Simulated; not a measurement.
# Be2K2F7Pb, a composed functional: a self-consistent calculation at fixed positions

Program: an electronic-structure code (development build), plane waves with its own PAW datasets. The cell is a crystal's, with a point defect. It was generated, and needn't be a real material.

## Input

Lengths are in Å, energies in eV and positions fractional. Keys for the starting density, mixing and convergence are left out.

```yaml
crystal:
  lattice:
    - [5.382951, 0.000282, 0.000149]
    - [-2.691231, 4.663999, -3.7e-05]
    - [-2.691208, 1.554623, 6.744754]
  atoms:
    - { symbol: Be, position: [0.399603, 0.589657, 0.222929] }
    - { symbol: Be, position: [0.601335, 0.39197, 0.786975] }
    - { symbol: K, position: [0.208426, 0.798093, 0.622852] }
    - { symbol: K, position: [0.793705, 0.206795, 0.383752] }
    - { symbol: F, position: [0.316928, 0.655852, 0.987532] }
    - { symbol: F, position: [0.646027, 0.329843, 0.9967] }
    - { symbol: Pb, position: [0.985902, 0.986518, 0.0093] }
    - { symbol: F, position: [0.258166, 0.711757, 0.284499] }
    - { symbol: F, position: [0.279199, 0.267797, 0.290833] }
    - { symbol: F, position: [0.725568, 0.260093, 0.70863] }
    - { symbol: F, position: [0.258818, 0.283218, 0.688607] }
    - { symbol: F, position: [0.723205, 0.74385, 0.700957] }
kpoints:
  mp_grid: { grid: [4, 4, 3], shift: [0.0, 0.0, 0.5] }
magnetization:
  spin_polarized: false
scf:
  occupations: { method: methfessel_paxton, width: 0.0209 }
  lower_state_search: "off"
hamiltonian:
  pseudopotentials: { kind: paw }
  xc:
    exchange: { pbe: { weight: 1.0, kappa: 0.976, mu: 0.1704 } }
    correlation: pbe
basis:
  ecutwfc: 420
```

## Result

- Free energy: -20702.0920 eV per cell, -1725.1743 eV per atom (its zero depends on the PAW datasets)
- Energy extrapolated to zero smearing: -20702.0921 eV per cell
- Valence electrons: 85
- k-points at the start of the run: 26
- Spin: not polarised

Electrons near each atom are the smooth valence density's integral over a sphere (radii in Å: Be 1.31, K 1.40, F 0.96, Pb 1.40). The spheres may overlap, only waves up to 11 Å⁻¹ are summed, and the values aren't ionic charges.

| Atom | Electrons |
|---|---|
| Be 1 | 5.36 |
| Be 2 | 6.27 |
| K 3 | 7.88 |
| K 4 | 7.87 |
| F 5 | 6.74 |
| F 6 | 6.79 |
| Pb 7 | 11.74 |
| F 8 | 6.78 |
| F 9 | 6.78 |
| F 10 | 6.77 |
| F 11 | 6.75 |
| F 12 | 6.74 |

Long-wave Fourier components of the smooth valence density, as its integral over the cell times exp(-iG·r), in electrons:

| h k l | d, Å | Re | Im |
|---|---|---|---|
| 0 0 1 | 6.745 | 5.17 | 6.35 |
| 0 1 0 | 4.545 | 1.43 | -5.94 |
| 1 0 0 | 4.544 | 1.62 | -6.27 |
| 1 -1 -1 | 4.543 | 2.22 | -5.56 |
| 0 1 1 | 4.236 | -0.52 | 2.63 |
| 1 0 -1 | 4.234 | 11.7 | 3.51 |
| 1 -1 0 | 4.234 | 0.14 | 1.28 |
| 0 1 -1 | 3.429 | 2.33 | 3.06 |
| 1 0 1 | 3.429 | -8.84 | 0.11 |
| 1 -1 -2 | 3.428 | 3.88 | 4.17 |
| 0 0 2 | 3.372 | -4.96 | -4.91 |
| 0 1 2 | 3.057 | 12.5 | 2.58 |
| 1 -1 1 | 3.056 | 11.5 | 3.17 |
| 1 0 -2 | 3.056 | 7.92 | 5.75 |

This state isn't known to be the ground state.
